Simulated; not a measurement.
# Pb3La3Pd3, PBEsol: a self-consistent calculation at fixed positions

Program: an electronic-structure code (development build), plane waves with its own PAW datasets. The cell is a known structure type with other elements put in, at an estimated volume. It was generated, and needn't be a real material.

## Input

Lengths are in Å, energies in eV and positions fractional. Keys for the starting density, mixing and convergence are left out.

```yaml
crystal:
  lattice:
    - [3.993468, 6.916889, 0.0]
    - [-3.993468, 6.916889, 0.0]
    - [0.0, 0.0, 4.682665]
  atoms:
    - { symbol: Pb, position: [0.2288, 0.7712, 0.5] }
    - { symbol: Pb, position: [0.7712, 0.0, 0.5] }
    - { symbol: Pb, position: [0.0, 0.2288, 0.5] }
    - { symbol: La, position: [0.5792, 0.4208, 0.0] }
    - { symbol: La, position: [0.4208, 0.0, 0.0] }
    - { symbol: La, position: [0.0, 0.5792, 0.0] }
    - { symbol: Pd, position: [0.33333, 0.33334, 0.5] }
    - { symbol: Pd, position: [0.66667, 0.66666, 0.5] }
    - { symbol: Pd, position: [0.0, 0.0, 0.0] }
kpoints:
  mp_grid: { grid: [3, 3, 4], shift: [0.0, 0.0, 0.5] }
magnetization:
  spin_polarized: false
scf:
  occupations: { method: fermi_dirac, width: 0.011 }
  lower_state_search: "off"
hamiltonian:
  pseudopotentials: { kind: paw }
  xc: pbesol
basis:
  ecutwfc: 420
```

## Result

- Free energy: -74473.5887 eV per cell, -8274.8432 eV per atom (its zero depends on the PAW datasets)
- Energy extrapolated to zero smearing: -74473.5824 eV per cell
- Valence electrons: 129
- k-points at the start of the run: 6
- Spin: not polarised

Electrons near each atom are the smooth valence density's integral over a sphere (radii in Å: Pb 1.40, La 1.40, Pd 1.40). The spheres may overlap, only waves up to 11 Å⁻¹ are summed, and the values aren't ionic charges.

| Atom | Electrons |
|---|---|
| Pb 1 | 12.06 |
| Pb 2 | 12.06 |
| Pb 3 | 12.06 |
| La 4 | 8.10 |
| La 5 | 8.10 |
| La 6 | 8.10 |
| Pd 7 | 17.13 |
| Pd 8 | 17.13 |
| Pd 9 | 17.20 |

Long-wave Fourier components of the smooth valence density, as its integral over the cell times exp(-iG·r), in electrons:

| h k l | d, Å | Re | Im |
|---|---|---|---|
| 0 1 0 | 6.917 | 8.81 | 0.00 |
| 1 1 0 | 6.917 | 8.81 | 0.00 |
| 1 0 0 | 6.917 | 8.81 | 0.00 |
| 0 0 1 | 4.683 | -26.1 | 0.00 |
| 1 2 0 | 3.994 | 28.2 | 5.91 |
| 1 -1 0 | 3.994 | 28.2 | 5.91 |
| 2 1 0 | 3.994 | 28.2 | -5.91 |
| 0 1 1 | 3.878 | 11.5 | 0.00 |
| 0 1 -1 | 3.878 | 11.5 | 0.00 |
| 1 1 1 | 3.878 | 11.5 | 0.00 |
| 1 1 -1 | 3.878 | 11.5 | 0.00 |
| 1 0 1 | 3.878 | 11.5 | 0.00 |
| 1 0 -1 | 3.878 | 11.5 | 0.00 |
| 0 2 0 | 3.458 | 2.19 | 0.00 |

This state isn't known to be the ground state.
